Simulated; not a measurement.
# O6W2, PBE: a self-consistent calculation at fixed positions

Program: an electronic-structure code (development build), plane waves with its own PAW datasets. The cell is strained, with displaced atoms. It was generated, and needn't be a real material.

## Input

Lengths are in Å, energies in eV and positions fractional. Keys for the starting density, mixing and convergence are left out.

```yaml
crystal:
  lattice:
    - [5.70566691, -0.00673574, 0.00503138]
    - [-0.00673574, 5.71329033, -0.00791427]
    - [0.00339016, -0.00533266, 3.88027618]
  atoms:
    - { symbol: O, position: [0.25205651, 0.2460606, 0.46773809] }
    - { symbol: O, position: [0.75451694, 0.75587371, 0.52703321] }
    - { symbol: W, position: [0.24553167, 0.25550327, 0.93249281] }
    - { symbol: W, position: [0.75518121, 0.75003344, 0.06663069] }
    - { symbol: O, position: [0.99942232, 0.00027236, 0.00431036] }
    - { symbol: O, position: [0.5005977, 0.01622767, 0.00250943] }
    - { symbol: O, position: [0.48144779, 0.49332547, 0.00402978] }
    - { symbol: O, position: [0.00043163, 0.50854418, 0.01219551] }
kpoints:
  mp_grid: { grid: [3, 3, 5], shift: [0.5, 0.5, 0.0] }
magnetization:
  spin_polarized: false
scf:
  occupations: { method: gaussian, width: 0.186 }
  lower_state_search: "off"
hamiltonian:
  pseudopotentials: { kind: paw }
  xc: pbe
basis:
  ecutwfc: 420
```

## Result

- Free energy: -24175.0070 eV per cell, -3021.8759 eV per atom (its zero depends on the PAW datasets)
- Energy extrapolated to zero smearing: -24175.0070 eV per cell
- Valence electrons: 64
- k-points at the start of the run: 23
- Spin: not polarised

Electrons near each atom are the smooth valence density's integral over a sphere (radii in Å: O 0.95, W 1.40). The spheres may overlap, only waves up to 11 Å⁻¹ are summed, and the values aren't ionic charges.

| Atom | Electrons |
|---|---|
| O 1 | 5.76 |
| O 2 | 5.77 |
| W 3 | 12.93 |
| W 4 | 12.74 |
| O 5 | 5.64 |
| O 6 | 5.60 |
| O 7 | 5.64 |
| O 8 | 5.66 |

Long-wave Fourier components of the smooth valence density, as its integral over the cell times exp(-iG·r), in electrons:

| h k l | d, Å | Re | Im |
|---|---|---|---|
| 0 1 0 | 5.713 | -0.02 | -0.54 |
| 1 0 0 | 5.706 | 0.76 | -0.66 |
| 1 -1 0 | 4.042 | 28.4 | -0.27 |
| 1 1 0 | 4.032 | -28.4 | 2.34 |
| 0 0 1 | 3.880 | 26.4 | -0.86 |
| 0 1 -1 | 3.214 | -5.06 | -0.59 |
| 1 0 1 | 3.211 | 4.88 | -0.81 |
| 1 0 -1 | 3.206 | -4.15 | -0.23 |
| 0 1 1 | 3.206 | 4.02 | -0.26 |
| 0 2 0 | 2.857 | -4.81 | -0.40 |
| 2 0 0 | 2.853 | -4.79 | 1.47 |
| 1 -1 1 | 2.804 | 3.22 | 0.04 |
| 1 1 -1 | 2.797 | -3.57 | 1.13 |
| 1 1 1 | 2.795 | -3.45 | 1.70 |

This state isn't known to be the ground state.
